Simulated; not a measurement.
# Se4Na4K4, a composed functional: a self-consistent calculation at fixed positions

Program: an electronic-structure code (development build), plane waves with its own PAW datasets. The cell matches entry 7222980 of the Crystallography Open Database, at 0.987 times its volume per atom.

## Input

Lengths are in Å, energies in eV and positions fractional. Keys for the starting density, mixing and convergence are left out.

```yaml
crystal:
  lattice:
    - [8.028605, 0.0, 0.0]
    - [0.0, 4.796452, 0.0]
    - [0.0, 0.0, 8.614097]
  atoms:
    - { symbol: Se, position: [0.2214, 0.25, 0.3956] }
    - { symbol: Se, position: [0.2786, 0.75, 0.8956] }
    - { symbol: Se, position: [0.7214, 0.25, 0.1044] }
    - { symbol: Se, position: [0.7786, 0.75, 0.6044] }
    - { symbol: Na, position: [0.353, 0.25, 0.0757] }
    - { symbol: Na, position: [0.147, 0.75, 0.5757] }
    - { symbol: Na, position: [0.853, 0.25, 0.4243] }
    - { symbol: Na, position: [0.647, 0.75, 0.9243] }
    - { symbol: K, position: [0.4867, 0.25, 0.6847] }
    - { symbol: K, position: [0.0133, 0.75, 0.1847] }
    - { symbol: K, position: [0.9867, 0.25, 0.8153] }
    - { symbol: K, position: [0.5133, 0.75, 0.3153] }
kpoints:
  mp_grid: { grid: [3, 4, 2], shift: [0.0, 0.0, 0.0] }
magnetization:
  spin_polarized: false
scf:
  occupations: { method: gaussian, width: 0.282 }
  lower_state_search: "off"
hamiltonian:
  pseudopotentials: { kind: paw }
  xc:
    exchange: { pbe: { weight: 1.0, kappa: 0.876, mu: 0.2647 } }
    correlation: { pbe: { weight: 1.0, beta: 0.087 } }
basis:
  ecutwfc: 420
```

## Result

- Free energy: -34118.9656 eV per cell, -2843.2471 eV per atom (its zero depends on the PAW datasets)
- Energy extrapolated to zero smearing: -34118.9656 eV per cell
- Valence electrons: 136
- k-points at the start of the run: 12
- Spin: not polarised

Electrons near each atom are the smooth valence density's integral over a sphere (radii in Å: Se 1.40, Na 1.40, K 1.40). The spheres may overlap, only waves up to 11 Å⁻¹ are summed, and the values aren't ionic charges.

| Atom | Electrons |
|---|---|
| Se 1 | 15.04 |
| Se 2 | 15.04 |
| Se 3 | 15.04 |
| Se 4 | 15.04 |
| Na 5 | 8.29 |
| Na 6 | 8.29 |
| Na 7 | 8.29 |
| Na 8 | 8.29 |
| K 9 | 7.84 |
| K 10 | 7.84 |
| K 11 | 7.84 |
| K 12 | 7.84 |

Long-wave Fourier components of the smooth valence density, as the integral over the cell of the density times exp(-iG·r), in electrons:

| h k l | d, Å | Re | Im |
|---|---|---|---|
| 1 0 1 | 5.873 | -13.8 | 0.00 |
| 1 0 -1 | 5.873 | -13.8 | 0.00 |
| 0 0 2 | 4.307 | 13.3 | 0.00 |
| 0 1 1 | 4.191 | -22.3 | 0.00 |
| 0 1 -1 | 4.191 | 22.3 | 0.00 |
| 2 0 0 | 4.014 | -31.8 | 0.00 |
| 1 0 2 | 3.795 | 27.7 | 0.00 |
| 1 0 -2 | 3.795 | -27.7 | 0.00 |
| 1 1 1 | 3.715 | 19.2 | 0.00 |
| 1 1 -1 | 3.715 | 19.2 | 0.00 |
| 1 -1 1 | 3.715 | -19.2 | 0.00 |
| 1 -1 -1 | 3.715 | -19.2 | 0.00 |
| 2 0 1 | 3.639 | -1.60 | 0.00 |
| 2 0 -1 | 3.639 | 1.60 | 0.00 |

This state isn't known to be the ground state.
